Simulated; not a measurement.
# K4Ge2As4, a composed functional: a self-consistent calculation at fixed positions

Program: an electronic-structure code (development build), plane waves with its own PAW datasets. The cell matches entry 1008520 of the Crystallography Open Database, at 1.022 times its volume per atom.

## Input

Lengths are in Å, energies in eV and positions fractional. Keys for the starting density, mixing and convergence are left out.

```yaml
crystal:
  lattice:
    - [-6.69393873, 3.53934708, 3.29761592]
    - [6.69393873, -3.53934708, 3.29761592]
    - [6.69393873, 3.53934708, -3.29761592]
  atoms:
    - { symbol: K, position: [0.337, 0.3556, 0.6926] }
    - { symbol: K, position: [0.663, 0.6444, 0.3074] }
    - { symbol: K, position: [0.163, 0.8556, 0.0186] }
    - { symbol: K, position: [0.837, 0.1444, 0.9814] }
    - { symbol: Ge, position: [0.25, 0.75, 0.5] }
    - { symbol: Ge, position: [0.75, 0.25, 0.5] }
    - { symbol: As, position: [0.3269, 0.103, 0.4299] }
    - { symbol: As, position: [0.6731, 0.897, 0.5701] }
    - { symbol: As, position: [0.1731, 0.603, 0.7761] }
    - { symbol: As, position: [0.8269, 0.397, 0.2239] }
kpoints:
  mp_grid: { grid: [4, 3, 3], shift: [0.0, 0.5, 0.0] }
magnetization:
  spin_polarized: false
scf:
  occupations: { method: fermi_dirac }
  lower_state_search: "off"
hamiltonian:
  pseudopotentials: { kind: paw }
  xc: { exchange: { b88: 0.86, rpbe: 0.14 }, correlation: lyp }
basis:
  ecutwfc: 420
```

## Result

- Free energy: -34251.7621 eV per cell, -3425.1762 eV per atom (its zero depends on the PAW datasets)
- Energy extrapolated to zero smearing: -34251.7593 eV per cell
- Valence electrons: 124
- k-points at the start of the run: 19
- Spin: not polarised

Electrons near each atom are the smooth valence density's integral over a sphere (radii in Å: K 1.40, Ge 1.40, As 1.40). The spheres may overlap, only waves up to 11 Å⁻¹ are summed, and the values aren't ionic charges.

| Atom | Electrons |
|---|---|
| K 1 | 7.82 |
| K 2 | 7.82 |
| K 3 | 7.82 |
| K 4 | 7.82 |
| Ge 5 | 13.07 |
| Ge 6 | 13.07 |
| As 7 | 14.12 |
| As 8 | 14.12 |
| As 9 | 14.12 |
| As 10 | 14.12 |

Long-wave Fourier components of the smooth valence density, as its integral over the cell times exp(-iG·r), in electrons:

| h k l | d, Å | Re | Im |
|---|---|---|---|
| 1 -1 -1 | 6.694 | 33.2 | 0.00 |
| 1 -1 0 | 6.258 | -35.7 | 0.00 |
| 0 0 1 | 6.258 | -35.7 | 0.00 |
| 0 1 1 | 3.914 | -19.8 | 0.00 |
| 1 0 -2 | 3.914 | -19.8 | 0.00 |
| 2 -1 -1 | 3.914 | 19.8 | 0.00 |
| 1 -2 0 | 3.914 | 19.8 | 0.00 |
| 2 -2 -1 | 3.775 | -24.9 | 0.00 |
| 1 -1 -2 | 3.775 | -24.9 | 0.00 |
| 1 -1 1 | 3.539 | -14.9 | 0.00 |
| 2 -2 -2 | 3.347 | -35.7 | 0.00 |
| 1 1 -1 | 3.298 | 45.2 | 0.00 |
| 2 -2 0 | 3.129 | 15.4 | 0.00 |
| 0 0 2 | 3.129 | 15.4 | 0.00 |

This state isn't known to be the ground state.
